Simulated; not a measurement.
# CCu2MgO12, PBE: a self-consistent calculation at fixed positions

Program: an electronic-structure code (development build), plane waves with its own PAW datasets. The cell is a known structure type with other elements put in, at an estimated volume. It was generated, and needn't be a real material.

## Input

Lengths are in Å, energies in eV and positions fractional. Keys for the starting density, mixing and convergence are left out.

```yaml
crystal:
  lattice:
    - [2.522288, 4.36873, 0.0]
    - [-2.522288, 4.36873, 0.0]
    - [0.0, 0.0, 9.222768]
  atoms:
    - { symbol: C, position: [0.0, 0.0, 0.0] }
    - { symbol: Cu, position: [0.33333, 0.33334, 0.0] }
    - { symbol: Cu, position: [0.66667, 0.66666, 0.0] }
    - { symbol: Mg, position: [0.0, 0.0, 0.5] }
    - { symbol: O, position: [0.307, 0.693, 0.1045] }
    - { symbol: O, position: [0.0, 0.307, 0.1045] }
    - { symbol: O, position: [0.693, 0.0, 0.1045] }
    - { symbol: O, position: [0.0, 0.693, 0.8955] }
    - { symbol: O, position: [0.693, 0.307, 0.8955] }
    - { symbol: O, position: [0.307, 0.0, 0.8955] }
    - { symbol: O, position: [0.307, 0.693, 0.3769] }
    - { symbol: O, position: [0.0, 0.307, 0.3769] }
    - { symbol: O, position: [0.693, 0.0, 0.3769] }
    - { symbol: O, position: [0.0, 0.693, 0.6231] }
    - { symbol: O, position: [0.693, 0.307, 0.6231] }
    - { symbol: O, position: [0.307, 0.0, 0.6231] }
kpoints:
  mp_grid: { grid: [4, 4, 2], shift: [0.0, 0.0, 0.5] }
magnetization:
  spin_polarized: false
scf:
  occupations: { method: gaussian, width: 0.0276 }
  lower_state_search: "off"
hamiltonian:
  pseudopotentials: { kind: paw }
  xc: pbe
basis:
  ecutwfc: 420
```

## Result

- Free energy: -22189.4898 eV per cell, -1386.8431 eV per atom (its zero depends on the PAW datasets)
- Energy extrapolated to zero smearing: -22189.4857 eV per cell
- Valence electrons: 124
- k-points at the start of the run: 5
- Spin: not polarised

Electrons near each atom are the smooth valence density's integral over a sphere (radii in Å: C 1.06, Cu 1.40, Mg 1.40, O 0.95). The spheres may overlap, only waves up to 11 Å⁻¹ are summed, and the values aren't ionic charges.

| Atom | Electrons |
|---|---|
| C 1 | 3.35 |
| Cu 2 | 19.11 |
| Cu 3 | 19.11 |
| Mg 4 | 10.83 |
| O 5 | 5.42 |
| O 6 | 5.42 |
| O 7 | 5.42 |
| O 8 | 5.42 |
| O 9 | 5.42 |
| O 10 | 5.42 |
| O 11 | 5.17 |
| O 12 | 5.17 |
| O 13 | 5.17 |
| O 14 | 5.17 |
| O 15 | 5.17 |
| O 16 | 5.17 |

Long-wave Fourier components of the smooth valence density, as its integral over the cell times exp(-iG·r), in electrons:

| h k l | d, Å | Re | Im |
|---|---|---|---|
| 0 0 1 | 9.223 | 33.2 | 0.00 |
| 0 0 2 | 4.611 | 52.7 | 0.00 |
| 0 1 0 | 4.369 | 0.74 | 0.00 |
| 1 0 0 | 4.369 | 0.74 | 0.00 |
| 1 1 0 | 4.369 | 0.74 | 0.00 |
| 0 1 1 | 3.948 | -20.9 | 0.00 |
| 0 1 -1 | 3.948 | -20.9 | 0.00 |
| 1 0 1 | 3.948 | -20.9 | 0.00 |
| 1 0 -1 | 3.948 | -20.9 | 0.00 |
| 1 1 1 | 3.948 | -20.9 | 0.00 |
| 1 1 -1 | 3.948 | -20.9 | 0.00 |
| 0 1 2 | 3.171 | -4.47 | 0.00 |
| 0 1 -2 | 3.171 | -4.47 | 0.00 |
| 1 0 2 | 3.171 | -4.47 | 0.00 |

This state isn't known to be the ground state.
